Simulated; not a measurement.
# Pu2O4, LDA: a self-consistent calculation at fixed positions

Program: an electronic-structure code (development build), plane waves with its own PAW datasets. The cell is a known structure type with other elements put in, at an estimated volume. It was generated, and needn't be a real material.

## Input

Lengths are in Å, energies in eV and positions fractional. Keys for the starting density, mixing and convergence are left out.

```yaml
crystal:
  lattice:
    - [2.74661548, 2.74661548, 0.0]
    - [-2.74661548, 2.74661548, 0.0]
    - [0.0, 0.0, 5.49323097]
  atoms:
    - { symbol: Pu, position: [0.0, 0.0, 0.0], spin: 4.0 }
    - { symbol: Pu, position: [0.5, 0.5, 0.5], spin: 4.0 }
    - { symbol: O, position: [0.5, 0.0, 0.25] }
    - { symbol: O, position: [0.0, 0.5, 0.75] }
    - { symbol: O, position: [0.5, 0.0, 0.75] }
    - { symbol: O, position: [0.0, 0.5, 0.25] }
kpoints:
  mp_grid: { grid: [5, 5, 4], shift: [0.5, 0.5, 0.5] }
magnetization:
  spin_polarized: true
scf:
  occupations: { method: fermi_dirac, width: 0.0199 }
hamiltonian:
  pseudopotentials: { kind: paw }
  xc: lda
basis:
  ecutwfc: 420
```

## Result

- Free energy: -31584.8980 eV per cell, -5264.1497 eV per atom (its zero depends on the PAW datasets)
- Energy extrapolated to zero smearing: -31584.8935 eV per cell
- Valence electrons: 56
- k-points at the start of the run: 12
- Spin: collinear
- Total spin moment of the cell: about 8.0 μB

Electrons near each atom are the smooth valence density's integral over a sphere (radii in Å: Pu 1.40, O 0.95). The spheres may overlap, only waves up to 11 Å⁻¹ are summed, and the values aren't ionic charges. The spin moments are the program's own, from other spheres that don't overlap.

| Atom | Electrons | Spin moment, μB |
|---|---|---|
| Pu 1 | 13.22 | 3.80 |
| Pu 2 | 13.22 | 3.80 |
| O 3 | 5.63 | -0.14 |
| O 4 | 5.63 | -0.14 |
| O 5 | 5.63 | -0.14 |
| O 6 | 5.63 | -0.14 |

Long-wave Fourier components of the smooth valence density, as the integral over the cell of the density times exp(-iG·r), in electrons:

| h k l | d, Å | Re | Im |
|---|---|---|---|
| 0 1 1 | 3.171 | 15.9 | 0.00 |
| 0 1 -1 | 3.171 | 15.9 | 0.00 |
| 1 0 1 | 3.171 | 15.9 | 0.00 |
| 1 0 -1 | 3.171 | 15.9 | 0.00 |
| 0 0 2 | 2.747 | -3.84 | 0.00 |
| 1 1 0 | 2.747 | -3.84 | 0.00 |
| 1 -1 0 | 2.747 | -3.84 | 0.00 |
| 1 1 2 | 1.942 | 17.9 | 0.00 |
| 1 1 -2 | 1.942 | 17.9 | 0.00 |
| 1 -1 2 | 1.942 | 17.9 | 0.00 |
| 1 -1 -2 | 1.942 | 17.9 | 0.00 |
| 0 2 0 | 1.942 | 17.9 | 0.00 |
| 2 0 0 | 1.942 | 17.9 | 0.00 |
| 0 1 3 | 1.656 | 3.63 | 0.00 |

This state isn't known to be the ground state. An open f shell has many self-consistent states, and a run often ends in a higher one.
